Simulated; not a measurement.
# B5W, r2SCAN: a self-consistent calculation at fixed positions

Program: an electronic-structure code (development build), plane waves with its own PAW datasets. The cell is a crystal's, with a point defect. It was generated, and needn't be a real material.

## Input

Lengths are in Å, energies in eV and positions fractional. Keys for the starting density, mixing and convergence are left out.

```yaml
crystal:
  lattice:
    - [1.567897, 2.644822, -0.009149]
    - [-1.503011, 2.60736, -0.02596]
    - [0.017323, -1.797695, 6.804866]
  atoms:
    - { symbol: B, position: [0.189583, 0.194433, 0.560291] }
    - { symbol: B, position: [0.797686, 0.818305, 0.445862] }
    - { symbol: B, position: [0.32022, 0.329639, 0.001414] }
    - { symbol: B, position: [0.693251, 0.656858, 0.005515] }
    - { symbol: B, position: [0.513581, 0.499983, 0.491057] }
    - { symbol: W, position: [0.891903, 0.946604, 0.772644] }
kpoints:
  mp_grid: { grid: [7, 7, 3], shift: [0.0, 0.0, 0.0] }
magnetization:
  spin_polarized: false
scf:
  occupations: { method: tetrahedron }
  lower_state_search: "off"
hamiltonian:
  pseudopotentials: { kind: paw }
  xc: r2scan
basis:
  ecutwfc: 500
```

## Result

- Free energy: -11176.8272 eV per cell, -1862.8045 eV per atom (its zero depends on the PAW datasets)
- Valence electrons: 29
- k-points at the start of the run: 74
- Spin: not polarised

Electrons near each atom are the smooth valence density's integral over a sphere (radii in Å: B 1.15, W 1.40). The spheres may overlap, only waves up to 11 Å⁻¹ are summed, and the values aren't ionic charges.

| Atom | Electrons |
|---|---|
| B 1 | 3.53 |
| B 2 | 3.39 |
| B 3 | 3.30 |
| B 4 | 3.25 |
| B 5 | 3.51 |
| W 6 | 13.03 |

Long-wave Fourier components of the smooth valence density, as its integral over the cell times exp(-iG·r), in electrons:

| h k l | d, Å | Re | Im |
|---|---|---|---|
| 0 0 1 | 6.792 | -0.40 | 11.8 |
| 0 0 2 | 3.396 | -0.81 | 2.24 |
| 1 0 0 | 2.657 | 3.65 | 4.17 |
| 1 1 -1 | 2.608 | 4.35 | -2.27 |
| 0 1 0 | 2.595 | 4.43 | 1.89 |
| 1 0 -1 | 2.589 | 3.38 | -4.45 |
| 0 1 -1 | 2.550 | 1.26 | -5.44 |
| 1 1 0 | 2.534 | 1.37 | 4.93 |
| 1 0 1 | 2.374 | -2.48 | 4.53 |
| 1 1 -2 | 2.347 | -1.84 | -5.25 |
| 0 1 1 | 2.316 | -1.06 | 4.99 |
| 0 0 3 | 2.264 | -1.88 | -4.61 |
| 1 0 -2 | 2.236 | -2.81 | -3.56 |
| 0 1 -2 | 2.222 | -4.14 | -2.63 |

This state isn't known to be the ground state.
